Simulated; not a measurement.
# NiF6Pt, PBE: a self-consistent calculation at fixed positions

Program: an electronic-structure code (development build), plane waves with its own PAW datasets. The cell is a slab in vacuum. It was generated, and needn't be a real material.

## Input

Lengths are in Å, energies in eV and positions fractional. Keys for the starting density, mixing and convergence are left out.

```yaml
crystal:
  lattice:
    - [5.325383, 0.0, 0.0]
    - [-0.127592, 5.211551, 0.0]
    - [0.0, 0.0, 15.279559]
  atoms:
    - { symbol: Ni, position: [0.630294, 0.342064, 0.070488] }
    - { symbol: F, position: [0.849602, 0.002268, 0.043572] }
    - { symbol: F, position: [0.11361, 0.965171, 0.195838] }
    - { symbol: F, position: [0.955385, 0.538409, 0.106439] }
    - { symbol: F, position: [0.44474, 0.630776, 0.101029] }
    - { symbol: F, position: [0.626946, 0.197103, 0.199686] }
    - { symbol: F, position: [0.333603, 0.129401, 0.040688] }
    - { symbol: Pt, position: [0.139565, 0.832288, 0.068911] }
kpoints:
  mp_grid: { grid: [4, 4, 1], shift: [0.0, 0.0, 0.0] }
magnetization:
  spin_polarized: false
scf:
  occupations: { method: fermi_dirac }
  lower_state_search: "off"
hamiltonian:
  pseudopotentials: { kind: paw }
  xc: pbe
basis:
  ecutwfc: 420
```

## Result

- Free energy: -23203.3223 eV per cell, -2900.4153 eV per atom (its zero depends on the PAW datasets)
- Energy extrapolated to zero smearing: -23203.1301 eV per cell
- Valence electrons: 78
- k-points at the start of the run: 10
- Spin: not polarised

Electrons near each atom are the smooth valence density's integral over a sphere (radii in Å: Ni 1.38, F 0.96, Pt 1.40). The spheres may overlap, only waves up to 11 Å⁻¹ are summed, and the values aren't ionic charges.

| Atom | Electrons |
|---|---|
| Ni 1 | 17.37 |
| F 2 | 6.76 |
| F 3 | 6.51 |
| F 4 | 6.71 |
| F 5 | 6.69 |
| F 6 | 6.48 |
| F 7 | 6.75 |
| Pt 8 | 17.48 |

Long-wave Fourier components of the smooth valence density, as its integral over the cell times exp(-iG·r), in electrons:

| h k l | d, Å | Re | Im |
|---|---|---|---|
| 0 0 1 | 15.280 | 60.6 | -40.4 |
| 0 0 2 | 7.640 | 25.5 | -53.6 |
| 1 0 0 | 5.324 | -0.48 | 0.00 |
| 0 1 0 | 5.212 | 7.29 | -3.90 |
| 0 0 3 | 5.093 | 1.12 | -43.3 |
| 1 0 1 | 5.027 | -0.12 | -0.32 |
| 1 0 -1 | 5.027 | -1.20 | -0.41 |
| 0 1 1 | 4.933 | 1.16 | -5.21 |
| 0 1 -1 | 4.933 | 5.90 | 1.91 |
| 1 0 2 | 4.368 | -0.62 | -0.32 |
| 1 0 -2 | 4.368 | -1.44 | -1.32 |
| 0 1 2 | 4.305 | -0.87 | 1.88 |
| 0 1 -2 | 4.305 | -0.79 | 0.00 |
| 0 0 4 | 3.820 | -6.21 | -31.8 |

This state isn't known to be the ground state.
